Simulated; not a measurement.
# O2C3SeH6, revPBE0: a self-consistent calculation at fixed positions

Program: an electronic-structure code (development build), plane waves with its own PAW datasets. The system is an isolated atom, molecule or cluster in a periodic box.

## Input

Lengths are in Å, energies in eV and positions fractional. Keys for the starting density, mixing and convergence are left out.

```yaml
crystal:
  lattice:
    - [11.302032, 0.0, 0.0]
    - [0.0, 11.498945, 0.0]
    - [0.0, 0.0, 9.83693]
  atoms:
    - { symbol: O, position: [0.374380326, 0.55844613, 0.617495093] }
    - { symbol: C, position: [0.385222162, 0.455082136, 0.530366208] }
    - { symbol: Se, position: [0.4527319, 0.672780947, 0.532138967] }
    - { symbol: C, position: [0.598929071, 0.583617861, 0.489987784] }
    - { symbol: C, position: [0.507457562, 0.413260574, 0.512832376] }
    - { symbol: O, position: [0.599985993, 0.485693241, 0.563031915] }
    - { symbol: H, position: [0.332920119, 0.382592915, 0.578135409] }
    - { symbol: H, position: [0.345762383, 0.473890542, 0.428875458] }
    - { symbol: H, position: [0.592384199, 0.56242461, 0.382504907] }
    - { symbol: H, position: [0.667079881, 0.64550158, 0.50895181] }
    - { symbol: H, position: [0.520197023, 0.327219053, 0.556610764] }
    - { symbol: H, position: [0.52515968, 0.396220852, 0.408651201] }
kpoints:
  mp_grid: { grid: [1, 1, 1], shift: [0, 0, 0] }
magnetization:
  spin_polarized: false
scf:
  occupations: { method: fermi_dirac }
hamiltonian:
  pseudopotentials: { kind: paw }
  xc: revpbe0
basis:
  ecutwfc: 420
```

## Result

- Free energy: -7458.6258 eV per cell, -621.5521 eV per atom (its zero depends on the PAW datasets)
- Valence electrons: 46
- k-points at the start of the run: 1
- Spin: not polarised

Electrons near each atom are the smooth valence density's integral over a sphere (radii in Å: O 0.95, C 1.06, Se 1.40, H 0.66). The spheres may overlap, only waves up to 11 Å⁻¹ are summed, and the values aren't ionic charges.

| Atom | Electrons |
|---|---|
| O 1 | 5.81 |
| C 2 | 4.71 |
| Se 3 | 15.46 |
| C 4 | 4.88 |
| C 5 | 4.92 |
| O 6 | 6.07 |
| H 7 | 0.85 |
| H 8 | 0.87 |
| H 9 | 0.91 |
| H 10 | 0.92 |
| H 11 | 0.90 |
| H 12 | 0.94 |

Long-wave Fourier components of the smooth valence density, as its integral over the cell times exp(-iG·r), in electrons:

| h k l | d, Å | Re | Im |
|---|---|---|---|
| 0 1 0 | 11.499 | -33.3 | 13.2 |
| 1 0 0 | 11.302 | -37.7 | -5.43 |
| 0 0 1 | 9.837 | -40.9 | 9.49 |
| 1 1 0 | 8.060 | 29.4 | -8.50 |
| 1 -1 0 | 8.060 | 23.7 | 14.6 |
| 0 1 1 | 7.475 | 26.2 | -19.1 |
| 0 1 -1 | 7.475 | 32.3 | -4.78 |
| 1 0 1 | 7.420 | 37.0 | -3.15 |
| 1 0 -1 | 7.420 | 30.6 | 11.7 |
| 1 1 1 | 6.235 | -25.6 | 15.5 |
| 1 1 -1 | 6.235 | -26.1 | 1.40 |
| 1 -1 1 | 6.235 | -26.2 | -8.97 |
| 1 -1 -1 | 6.235 | -16.1 | -16.4 |
| 0 2 0 | 5.750 | 8.80 | -11.3 |

This state isn't known to be the ground state.
